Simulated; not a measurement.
# As2, r2SCAN: a self-consistent calculation at fixed positions

Program: an electronic-structure code (development build), plane waves with its own PAW datasets. The cell is a known structure type with other elements put in, then strained and with its atoms displaced. It was generated, and needn't be a real material.

## Input

Lengths are in Å, energies in eV and positions fractional. Keys for the starting density, mixing and convergence are left out.

```yaml
crystal:
  lattice:
    - [4.042896, 0.029467, 0.063027]
    - [-1.995929, 3.400022, -0.015793]
    - [0.037807, -2.260712, 3.411758]
  atoms:
    - { symbol: As, position: [0.2293, 0.471761, 0.695852] }
    - { symbol: As, position: [0.768066, 0.519923, 0.292143] }
kpoints:
  mp_grid: { grid: [5, 6, 5], shift: [0.5, 0.0, 0.0] }
magnetization:
  spin_polarized: false
scf:
  occupations: { method: gaussian, width: 0.0832 }
  lower_state_search: "off"
hamiltonian:
  pseudopotentials: { kind: paw }
  xc: r2scan
basis:
  ecutwfc: 500
```

## Result

- Free energy: -9728.8794 eV per cell, -4864.4397 eV per atom (its zero depends on the PAW datasets)
- Energy extrapolated to zero smearing: -9728.8793 eV per cell
- Valence electrons: 30
- k-points at the start of the run: 76
- Spin: not polarised

Electrons near each atom are the smooth valence density's integral over a sphere (radii in Å: As 1.40). The spheres may overlap, only waves up to 11 Å⁻¹ are summed, and the values aren't ionic charges.

| Atom | Electrons |
|---|---|
| As 1 | 13.80 |
| As 2 | 13.80 |

Long-wave Fourier components of the smooth valence density, as its integral over the cell times exp(-iG·r), in electrons:

| h k l | d, Å | Re | Im |
|---|---|---|---|
| 0 0 1 | 3.421 | -6.42 | -0.24 |
| 1 0 0 | 3.345 | 2.61 | 0.02 |
| 1 -1 0 | 3.253 | 0.62 | -0.01 |
| 0 1 -1 | 3.231 | 3.15 | -0.04 |
| 1 -1 1 | 2.897 | -18.8 | -0.37 |
| 0 1 0 | 2.854 | -19.1 | -0.50 |
| 1 0 -1 | 2.850 | -19.0 | 0.56 |
| 1 0 1 | 2.101 | 13.6 | 0.63 |
| 0 1 -2 | 2.042 | 13.1 | -0.65 |
| 1 -1 -1 | 2.038 | 13.7 | -0.76 |
| 2 -1 0 | 2.021 | 14.4 | -0.14 |
| 1 1 -1 | 1.996 | 14.2 | -0.05 |
| 1 -2 1 | 1.971 | 14.0 | -0.09 |
| 1 -1 2 | 1.782 | 6.79 | 0.39 |

This state isn't known to be the ground state.
